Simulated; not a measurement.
# CeAgRb2F6, PBE +U: a self-consistent calculation at fixed positions

Program: an electronic-structure code (development build), plane waves with its own PAW datasets. The cell is a known structure type with other elements put in, at an estimated volume. It was generated, and needn't be a real material.

## Input

Lengths are in Å, energies in eV and positions fractional. Keys for the starting density, mixing and convergence are left out.

```yaml
crystal:
  lattice:
    - [0.0, 4.68226506, 4.68226506]
    - [4.68226506, 0.0, 4.68226506]
    - [4.68226506, 4.68226506, 0.0]
  atoms:
    - { symbol: Ce, position: [0.0, 0.0, 0.0], spin: 1.0 }
    - { symbol: Ag, position: [0.5, 0.5, 0.5] }
    - { symbol: Rb, position: [0.25, 0.25, 0.25] }
    - { symbol: Rb, position: [0.75, 0.75, 0.75] }
    - { symbol: F, position: [0.748811202, 0.251188798, 0.251188798] }
    - { symbol: F, position: [0.251188798, 0.748811202, 0.748811202] }
    - { symbol: F, position: [0.251188798, 0.748811202, 0.251188798] }
    - { symbol: F, position: [0.748811202, 0.251188798, 0.748811202] }
    - { symbol: F, position: [0.251188798, 0.251188798, 0.748811202] }
    - { symbol: F, position: [0.748811202, 0.748811202, 0.251188798] }
kpoints:
  mp_grid: { grid: [4, 4, 4], shift: [0.0, 0.0, 0.0] }
magnetization:
  spin_polarized: true
scf:
  occupations: { method: fermi_dirac, width: 0.0394 }
hamiltonian:
  pseudopotentials: { kind: paw }
  xc: pbe
  hubbard:
    projectors: all-electron-ortho-atomic
    sites: [{ species: Ce, l: f, u_eff: 6.2 }]
basis:
  ecutwfc: 420
```

## Result

- Free energy: -25561.8104 eV per cell, -2556.1810 eV per atom (its zero depends on the PAW datasets)
- Energy extrapolated to zero smearing: -25561.8104 eV per cell
- Valence electrons: 91
- k-points at the start of the run: 8
- Spin: collinear
- Total spin moment of the cell: about 1.0 μB

Electrons near each atom are the smooth valence density's integral over a sphere (radii in Å: Ce 1.40, Ag 1.40, Rb 1.40, F 0.96). The spheres may overlap, only waves up to 11 Å⁻¹ are summed, and the values aren't ionic charges. The spin moments are the program's own, from other spheres that don't overlap.

| Atom | Electrons | Spin moment, μB |
|---|---|---|
| Ce 1 | 9.28 | 0.93 |
| Ag 2 | 17.95 | 0.00 |
| Rb 3 | 7.43 | 0.00 |
| Rb 4 | 7.43 | 0.00 |
| F 5 | 6.69 | 0.00 |
| F 6 | 6.69 | 0.00 |
| F 7 | 6.69 | 0.00 |
| F 8 | 6.69 | 0.00 |
| F 9 | 6.69 | 0.00 |
| F 10 | 6.69 | 0.00 |

Eigenvalues of the Hubbard occupation matrices (spin up; spin down):

- Ce 1 4f: 0.01 0.01 0.01 0.02 0.02 0.02 1.00; 0.00 0.01 0.01 0.01 0.02 0.02 0.02

Long-wave Fourier components of the smooth valence density, as its integral over the cell times exp(-iG·r), in electrons:

| h k l | d, Å | Re | Im |
|---|---|---|---|
| 0 0 1 | 5.407 | -8.43 | 0.00 |
| 0 1 0 | 5.407 | -8.43 | 0.00 |
| 1 0 0 | 5.407 | -8.43 | 0.00 |
| 1 1 1 | 5.407 | -8.43 | 0.00 |
| 0 1 1 | 4.682 | 24.0 | 0.00 |
| 1 0 1 | 4.682 | 24.0 | 0.00 |
| 1 1 0 | 4.682 | 24.0 | 0.00 |
| 0 1 -1 | 3.311 | 16.6 | 0.00 |
| 1 0 -1 | 3.311 | 16.6 | 0.00 |
| 1 1 2 | 3.311 | 16.6 | 0.00 |
| 1 2 1 | 3.311 | 16.6 | 0.00 |
| 1 -1 0 | 3.311 | 16.6 | 0.00 |
| 2 1 1 | 3.311 | 16.6 | 0.00 |
| 0 1 2 | 2.824 | -7.89 | 0.00 |

This state isn't known to be the ground state. An open f shell has many self-consistent states, and a run often ends in a higher one.
